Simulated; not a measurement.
# Y2O4Ru2, PBE with spin-orbit coupling: a self-consistent calculation at fixed positions

Program: an electronic-structure code (development build), plane waves with its own PAW datasets. The cell is a known structure type with other elements put in, then strained and with its atoms displaced. It was generated, and needn't be a real material.

## Input

Lengths are in Å, energies in eV and positions fractional. Keys for the starting density, mixing and convergence are left out.

```yaml
crystal:
  lattice:
    - [1.796146, 3.124428, 0.010985]
    - [-1.76955, 3.109073, -0.033926]
    - [0.144721, -0.042681, 11.662148]
  atoms:
    - { symbol: "Y", position: [0.063051, 0.016814, 0.993416] }
    - { symbol: "Y", position: [0.963998, 0.974754, 0.499265] }
    - { symbol: O, position: [0.270889, 0.340719, 0.100119] }
    - { symbol: O, position: [0.593344, 0.723552, 0.580978] }
    - { symbol: O, position: [0.405783, 0.317042, 0.410643] }
    - { symbol: O, position: [0.670471, 0.67063, 0.902081] }
    - { symbol: Ru, position: [0.348246, 0.265457, 0.243412], spin: 2, spin_axis: [0.01241, -0.00366, 0.99992] }
    - { symbol: Ru, position: [0.645854, 0.667726, 0.744731], spin: 2, spin_axis: [0.01241, -0.00366, 0.99992] }
kpoints:
  mp_grid: { grid: [6, 6, 2], shift: [0.5, 0.0, 0.5] }
magnetization:
  noncollinear: true
  spin_orbit: true
scf:
  occupations: { method: fermi_dirac }
hamiltonian:
  pseudopotentials: { kind: paw_fr }
  xc: pbe
basis:
  ecutwfc: 420
```

## Result

- Free energy: -21731.7811 eV per cell, -2716.4726 eV per atom (its zero depends on the PAW datasets)
- Energy extrapolated to zero smearing: -21731.7172 eV per cell
- Valence electrons: 78
- k-points at the start of the run: 72
- Spin: spinor wavefunctions
- Total spin moment of the cell: about (-0.1, -0.1, 0.3) μB

Electrons near each atom are the smooth valence density's integral over a sphere (radii in Å: Y 1.40, O 0.95, Ru 1.40). The spheres may overlap, only waves up to 11 Å⁻¹ are summed, and the values aren't ionic charges. The spin moments are the program's own, under a smooth weight round each atom that overlaps its neighbours', so an atom can show some of a neighbour's spin and they needn't add up to the total.

| Atom | Electrons | Spin moment (x, y, z), μB |
|---|---|---|
| Y 1 | 9.09 | -0.02, -0.01, 0.00 |
| Y 2 | 9.17 | 0.00, 0.00, 0.00 |
| O 3 | 5.92 | -0.35, -0.20, 0.00 |
| O 4 | 5.79 | 0.21, 0.12, 0.04 |
| O 5 | 5.78 | -0.19, -0.10, 0.00 |
| O 6 | 5.81 | 0.23, 0.13, 0.04 |
| Ru 7 | 15.55 | -1.38, -0.76, 0.00 |
| Ru 8 | 15.25 | 1.37, 0.77, 0.21 |

Long-wave Fourier components of the smooth valence density, as its integral over the cell times exp(-iG·r), in electrons:

| h k l | d, Å | Re | Im |
|---|---|---|---|
| 0 0 1 | 11.659 | -0.49 | 0.05 |
| 0 0 2 | 5.830 | -1.51 | -1.01 |
| 0 0 3 | 3.886 | -3.02 | 0.79 |
| 1 1 0 | 3.117 | -9.96 | -3.78 |
| 1 0 0 | 3.106 | -11.7 | -1.64 |
| 0 1 0 | 3.083 | -2.22 | -0.40 |
| 1 1 -1 | 3.017 | -26.4 | -8.75 |
| 1 0 1 | 3.015 | -18.7 | -5.08 |
| 1 1 1 | 3.005 | 20.3 | -1.16 |
| 0 1 -1 | 2.999 | 25.1 | 0.48 |
| 1 0 -1 | 2.988 | 26.5 | -3.37 |
| 0 1 1 | 2.962 | -27.6 | -4.99 |
| 0 0 4 | 2.915 | 17.5 | 3.52 |
| 1 0 2 | 2.762 | 11.8 | -0.83 |

This state isn't known to be the ground state.
